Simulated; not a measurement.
# Pb2Pd4Pr4, PBE: a self-consistent calculation at fixed positions

Program: an electronic-structure code (development build), plane waves with its own PAW datasets. The cell is strained, with displaced atoms. It was generated, and needn't be a real material.

## Input

Lengths are in Å, energies in eV and positions fractional. Keys for the starting density, mixing and convergence are left out.

```yaml
crystal:
  lattice:
    - [8.059059, 0.008648, -0.056911]
    - [0.008648, 8.020054, 0.071225]
    - [-0.027715, 0.034685, 3.872102]
  atoms:
    - { symbol: Pb, position: [0.989248, 0.025081, 0.987571] }
    - { symbol: Pb, position: [0.517105, 0.478607, 0.963153] }
    - { symbol: Pd, position: [0.361617, 0.915778, 0.964856] }
    - { symbol: Pd, position: [0.12853, 0.378474, 0.987383] }
    - { symbol: Pd, position: [0.639047, 0.114757, 0.937884] }
    - { symbol: Pd, position: [0.875485, 0.629879, 0.017526] }
    - { symbol: Pr, position: [0.207739, 0.698313, 0.495735] }
    - { symbol: Pr, position: [0.303233, 0.169362, 0.461385] }
    - { symbol: Pr, position: [0.816684, 0.319905, 0.497336] }
    - { symbol: Pr, position: [0.677529, 0.820782, 0.548106] }
kpoints:
  mp_grid: { grid: [3, 3, 5], shift: [0.5, 0.0, 0.0] }
magnetization:
  spin_polarized: false
scf:
  occupations: { method: fermi_dirac }
  lower_state_search: "off"
hamiltonian:
  pseudopotentials: { kind: paw }
  xc: pbe
basis:
  ecutwfc: 420
```

## Result

- Free energy: -79447.3639 eV per cell, -7944.7364 eV per atom (its zero depends on the PAW datasets)
- Energy extrapolated to zero smearing: -79446.4676 eV per cell
- Valence electrons: 152
- k-points at the start of the run: 23
- Spin: not polarised

Electrons near each atom are the smooth valence density's integral over a sphere (radii in Å: Pb 1.40, Pd 1.40, Pr 1.40). The spheres may overlap, only waves up to 11 Å⁻¹ are summed, and the values aren't ionic charges.

| Atom | Electrons |
|---|---|
| Pb 1 | 12.10 |
| Pb 2 | 12.07 |
| Pd 3 | 17.39 |
| Pd 4 | 17.26 |
| Pd 5 | 17.35 |
| Pd 6 | 17.24 |
| Pr 7 | 10.40 |
| Pr 8 | 10.48 |
| Pr 9 | 10.45 |
| Pr 10 | 10.43 |

Long-wave Fourier components of the smooth valence density, as its integral over the cell times exp(-iG·r), in electrons:

| h k l | d, Å | Re | Im |
|---|---|---|---|
| 1 0 0 | 8.058 | 0.84 | 0.86 |
| 0 1 0 | 8.019 | 5.38 | -4.89 |
| 1 1 0 | 5.691 | -16.0 | -3.09 |
| 1 -1 0 | 5.678 | -14.8 | -2.31 |
| 2 0 0 | 4.029 | -9.32 | -0.19 |
| 0 2 0 | 4.010 | 6.65 | -1.38 |
| 0 0 1 | 3.871 | 42.5 | 10.9 |
| 2 1 0 | 3.604 | -21.0 | 1.47 |
| 2 -1 0 | 3.597 | 13.4 | 5.84 |
| 1 2 0 | 3.593 | 12.5 | -6.02 |
| 1 -2 0 | 3.586 | -23.9 | 1.36 |
| 0 1 1 | 3.511 | 1.72 | 1.41 |
| 1 0 -1 | 3.509 | 6.54 | 8.62 |
| 1 0 1 | 3.470 | -0.64 | -5.57 |

This state isn't known to be the ground state.
